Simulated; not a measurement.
# Cm2Bi2, PBE: a self-consistent calculation at fixed positions

Program: an electronic-structure code (development build), plane waves with its own PAW datasets. The cell is a crystal's, with a point defect. It was generated, and needn't be a real material.

## Input

Lengths are in Å, energies in eV and positions fractional. Keys for the starting density, mixing and convergence are left out.

```yaml
crystal:
  lattice:
    - [-3.173262, 0.045304, 3.264853]
    - [3.174287, 0.050209, 3.265878]
    - [0.004905, 6.205898, 0.095512]
  atoms:
    - { symbol: Cm, position: [0.058597, 0.014104, 0.011184] }
    - { symbol: Bi, position: [0.534953, 0.516221, 0.489929] }
    - { symbol: Bi, position: [0.970815, 0.025875, 0.472526] }
    - { symbol: Cm, position: [0.420054, 0.481372, 0.979821] }
kpoints:
  mp_grid: { grid: [4, 4, 3], shift: [0.5, 0.5, 0.0] }
magnetization:
  spin_polarized: false
scf:
  occupations: { method: fermi_dirac }
  lower_state_search: "off"
hamiltonian:
  pseudopotentials: { kind: paw }
  xc: pbe
basis:
  ecutwfc: 420
```

## Result

- Free energy: -57173.0166 eV per cell, -14293.2541 eV per atom (its zero depends on the PAW datasets)
- Energy extrapolated to zero smearing: -57172.6289 eV per cell
- Valence electrons: 66
- k-points at the start of the run: 24
- Spin: not polarised

Electrons near each atom are the smooth valence density's integral over a sphere (radii in Å: Cm 1.40, Bi 1.40). The spheres may overlap, only waves up to 11 Å⁻¹ are summed, and the values aren't ionic charges.

| Atom | Electrons |
|---|---|
| Cm 1 | 15.71 |
| Bi 2 | 12.89 |
| Bi 3 | 12.92 |
| Cm 4 | 15.69 |

Long-wave Fourier components of the smooth valence density, as its integral over the cell times exp(-iG·r), in electrons:

| h k l | d, Å | Re | Im |
|---|---|---|---|
| 0 0 1 | 6.204 | 5.15 | -2.13 |
| 0 1 0 | 4.552 | -0.03 | -3.43 |
| 1 0 0 | 4.550 | 0.85 | -6.90 |
| 0 1 1 | 3.709 | 0.18 | -5.17 |
| 1 0 1 | 3.704 | 1.61 | -16.8 |
| 1 0 -1 | 3.635 | -0.07 | -10.5 |
| 0 1 -1 | 3.632 | 0.40 | 1.41 |
| 1 1 0 | 3.264 | 34.6 | -1.12 |
| 1 -1 0 | 3.174 | 35.3 | 2.88 |
| 0 0 2 | 3.102 | 35.2 | 4.83 |
| 1 1 1 | 2.925 | -0.09 | 2.10 |
| 1 1 -1 | 2.854 | 2.12 | 4.81 |
| 1 -1 -1 | 2.827 | 2.96 | 0.51 |
| 1 -1 1 | 2.824 | 2.52 | -1.94 |

This state isn't known to be the ground state.
